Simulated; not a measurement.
# Sr3N6C3, a composed functional: a self-consistent calculation at fixed positions

Program: an electronic-structure code (development build), plane waves with its own PAW datasets. The cell is a slab in vacuum. It was generated, and needn't be a real material.

## Input

Lengths are in Å, energies in eV and positions fractional. Keys for the starting density, mixing and convergence are left out.

```yaml
crystal:
  lattice:
    - [5.523931, 0.0, 0.0]
    - [0.19538, 3.95898, 0.0]
    - [0.0, 0.0, 24.39397736]
  atoms:
    - { symbol: Sr, position: [0.644167, 0.714049, 0.36912406] }
    - { symbol: Sr, position: [0.865172, 0.244377, 0.49795619] }
    - { symbol: Sr, position: [0.096161, 0.690341, 0.62593184] }
    - { symbol: "N", position: [0.31926, 0.225568, 0.34844666] }
    - { symbol: "N", position: [0.587221, 0.713995, 0.48142099] }
    - { symbol: "N", position: [0.816283, 0.239891, 0.60670711] }
    - { symbol: "N", position: [0.926342, 0.251911, 0.39474387] }
    - { symbol: "N", position: [0.15386, 0.711637, 0.51849504] }
    - { symbol: "N", position: [0.407136, 0.221663, 0.65155334] }
    - { symbol: C, position: [0.122683, 0.261711, 0.37083115] }
    - { symbol: C, position: [0.364057, 0.738943, 0.49893863] }
    - { symbol: C, position: [0.604244, 0.269315, 0.62553719] }
kpoints:
  mp_grid: { grid: [3, 5, 1], shift: [0.5, 0.5, 0.0] }
magnetization:
  spin_polarized: false
scf:
  occupations: { method: gaussian, width: 0.0127 }
  lower_state_search: "off"
hamiltonian:
  pseudopotentials: { kind: paw }
  xc: { exchange: pbe, correlation: lda }
efield:
  axis: 3
  dipole_correction: true
  amplitude: -0.129
basis:
  ecutwfc: 420
```

## Result

- Free energy: -13882.9307 eV per cell, -1156.9109 eV per atom (its zero depends on the PAW datasets)
- Energy extrapolated to zero smearing: -13882.9307 eV per cell
- Valence electrons: 72
- k-points at the start of the run: 8
- Spin: not polarised

Electrons near each atom are the smooth valence density's integral over a sphere (radii in Å: Sr 1.40, N 1.02, C 1.06). The spheres may overlap, only waves up to 11 Å⁻¹ are summed, and the values aren't ionic charges.

| Atom | Electrons |
|---|---|
| Sr 1 | 8.02 |
| Sr 2 | 8.12 |
| Sr 3 | 8.05 |
| N 4 | 5.32 |
| N 5 | 5.21 |
| N 6 | 5.32 |
| N 7 | 5.39 |
| N 8 | 5.28 |
| N 9 | 5.17 |
| C 10 | 5.29 |
| C 11 | 4.88 |
| C 12 | 4.98 |

Long-wave Fourier components of the smooth valence density, as the integral over the cell of the density times exp(-iG·r), in electrons:

| h k l | d, Å | Re | Im |
|---|---|---|---|
| 0 0 1 | 24.394 | -56.4 | -0.35 |
| 0 0 2 | 12.197 | 20.9 | 0.22 |
| 0 0 3 | 8.131 | 10.3 | 0.29 |
| 0 0 4 | 6.098 | -18.5 | -0.59 |
| 1 0 0 | 5.517 | 2.90 | 2.57 |
| 1 0 1 | 5.381 | -1.63 | -1.79 |
| 1 0 -1 | 5.381 | -6.05 | -5.55 |
| 1 0 2 | 5.027 | 1.61 | 2.28 |
| 1 0 -2 | 5.027 | 8.57 | 8.33 |
| 0 0 5 | 4.879 | 3.69 | 0.14 |
| 1 0 3 | 4.566 | -0.41 | -1.30 |
| 1 0 -3 | 4.566 | -7.22 | -7.42 |
| 1 0 4 | 4.091 | -3.02 | -2.20 |
| 1 0 -4 | 4.091 | 1.80 | 2.28 |

This state isn't known to be the ground state.
